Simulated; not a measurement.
# Ca2Mn2Sb4, a composed functional: a self-consistent calculation at fixed positions

Program: an electronic-structure code (development build), plane waves with its own PAW datasets. The cell is a known structure type with other elements put in, then strained and with its atoms displaced. It was generated, and needn't be a real material.

## Input

Lengths are in Å, energies in eV and positions fractional. Keys for the starting density, mixing and convergence are left out.

```yaml
crystal:
  lattice:
    - [4.336004, 0.01883, -0.02779]
    - [0.01883, 4.331566, -0.034379]
    - [-0.068426, -0.084648, 10.870579]
  atoms:
    - { symbol: Ca, position: [0.964427, 0.498024, 0.729044] }
    - { symbol: Ca, position: [0.524513, 0.864945, 0.309279] }
    - { symbol: Mn, position: [0.959606, 0.045901, 0.988235] }
    - { symbol: Mn, position: [0.47577, 0.607056, 0.970428] }
    - { symbol: Sb, position: [0.997205, 0.99015, 0.502206] }
    - { symbol: Sb, position: [0.493906, 0.502406, 0.486494] }
    - { symbol: Sb, position: [0.968024, 0.435752, 0.177255] }
    - { symbol: Sb, position: [0.489035, 0.017192, 0.812512] }
kpoints:
  mp_grid: { grid: [4, 4, 2], shift: [0.0, 0.5, 0.5] }
magnetization:
  spin_polarized: false
scf:
  occupations: { method: fermi_dirac }
  lower_state_search: "off"
hamiltonian:
  pseudopotentials: { kind: paw }
  xc: { exchange: { b88: 0.35, pbe: 0.65 }, correlation: pbesol }
basis:
  ecutwfc: 420
```

## Result

- Free energy: -37459.0065 eV per cell, -4682.3758 eV per atom (its zero depends on the PAW datasets)
- Energy extrapolated to zero smearing: -37458.8007 eV per cell
- Valence electrons: 110
- k-points at the start of the run: 16
- Spin: not polarised

Electrons near each atom are the smooth valence density's integral over a sphere (radii in Å: Ca 1.40, Mn 1.40, Sb 1.40). The spheres may overlap, only waves up to 11 Å⁻¹ are summed, and the values aren't ionic charges.

| Atom | Electrons |
|---|---|
| Ca 1 | 8.47 |
| Ca 2 | 8.70 |
| Mn 3 | 14.09 |
| Mn 4 | 14.12 |
| Sb 5 | 13.17 |
| Sb 6 | 13.26 |
| Sb 7 | 13.08 |
| Sb 8 | 13.23 |

Long-wave Fourier components of the smooth valence density, as the integral over the cell of the density times exp(-iG·r), in electrons:

| h k l | d, Å | Re | Im |
|---|---|---|---|
| 0 0 1 | 10.869 | 7.36 | 3.68 |
| 0 0 2 | 5.434 | 20.1 | 10.8 |
| 1 0 0 | 4.336 | -0.62 | 5.24 |
| 0 1 0 | 4.331 | 0.58 | 4.76 |
| 0 1 -1 | 4.045 | 0.13 | -9.31 |
| 1 0 -1 | 4.045 | -0.13 | 8.44 |
| 1 0 1 | 4.010 | 4.28 | -5.33 |
| 0 1 1 | 4.002 | 2.30 | 7.01 |
| 0 0 3 | 3.623 | -10.2 | 1.44 |
| 0 1 -2 | 3.413 | 11.9 | -11.0 |
| 1 0 -2 | 3.410 | -1.71 | 22.9 |
| 1 0 2 | 3.369 | 2.25 | -26.1 |
| 0 1 2 | 3.361 | -3.44 | 18.5 |
| 1 1 0 | 3.077 | 11.4 | -14.5 |

This state isn't known to be the ground state. Spin polarisation was switched off, and a magnetic state may lie much lower.
